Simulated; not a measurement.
# Si4Mg, a composed functional: a self-consistent calculation at fixed positions

Program: an electronic-structure code (development build), plane waves with its own PAW datasets. The cell is a known structure type with other elements put in, at an estimated volume. It was generated, and needn't be a real material.

## Input

Lengths are in Å, energies in eV and positions fractional. Keys for the starting density, mixing and convergence are left out.

```yaml
crystal:
  lattice:
    - [1.454468, 3.370813, 3.116874]
    - [1.454468, -3.370813, 3.116874]
    - [2.001762, 0.0, -3.116874]
  atoms:
    - { symbol: Si, position: [0.5427, 0.8569, 0.2029] }
    - { symbol: Si, position: [0.1431, 0.4573, 0.7971] }
    - { symbol: Si, position: [0.4573, 0.1431, 0.7971] }
    - { symbol: Si, position: [0.8569, 0.5427, 0.2029] }
    - { symbol: Mg, position: [0.0, 0.0, 0.0] }
kpoints:
  mp_grid: { grid: [2, 2, 4], shift: [0, 0, 0] }
magnetization:
  spin_polarized: false
scf:
  occupations: { method: gaussian, width: 0.148 }
hamiltonian:
  pseudopotentials: { kind: paw }
  xc:
    exchange: pbe
    correlation: pbe
    exx: { coeff: 0.123, omega: 0.243 }
basis:
  ecutwfc: 420
```

## Result

The hybrid ran on the mesh above. Its free energy and density were then corrected to a 4×4×6 mesh, by adding the change that a PBE run showed between the two meshes.

- Free energy: -4465.2544 eV per cell, -893.0509 eV per atom (its zero depends on the PAW datasets)
- Valence electrons: 26
- k-points at the start of the run: 9
- Spin: not polarised

Electrons near each atom are the smooth valence density's integral over a sphere (radii in Å: Si 1.40, Mg 1.40). The spheres may overlap, only waves up to 11 Å⁻¹ are summed, and the values aren't ionic charges.

| Atom | Electrons |
|---|---|
| Si 1 | 4.02 |
| Si 2 | 4.02 |
| Si 3 | 4.02 |
| Si 4 | 4.02 |
| Mg 5 | 9.43 |

Long-wave Fourier components of the smooth valence density, as its integral over the cell times exp(-iG·r), in electrons:

| h k l | d, Å | Re | Im |
|---|---|---|---|
| 0 1 0 | 4.404 | 6.68 | 0.00 |
| 1 0 0 | 4.404 | 6.68 | 0.00 |
| 1 -1 0 | 3.371 | 5.11 | 0.00 |
| 0 1 -1 | 3.247 | 4.33 | 0.00 |
| 1 0 -1 | 3.247 | 4.33 | 0.00 |
| 0 0 1 | 3.132 | 8.73 | 0.00 |
| 1 1 -1 | 3.117 | 8.90 | 0.00 |
| 1 1 0 | 2.908 | 3.76 | 0.00 |
| 1 -1 1 | 2.294 | 6.00 | 0.00 |
| 1 -1 -1 | 2.294 | 6.00 | 0.00 |
| 0 2 -1 | 2.288 | 5.97 | 0.00 |
| 2 0 -1 | 2.288 | 5.97 | 0.00 |
| 0 2 0 | 2.202 | 6.28 | 0.00 |
| 2 0 0 | 2.202 | 6.28 | 0.00 |

This state isn't known to be the ground state.
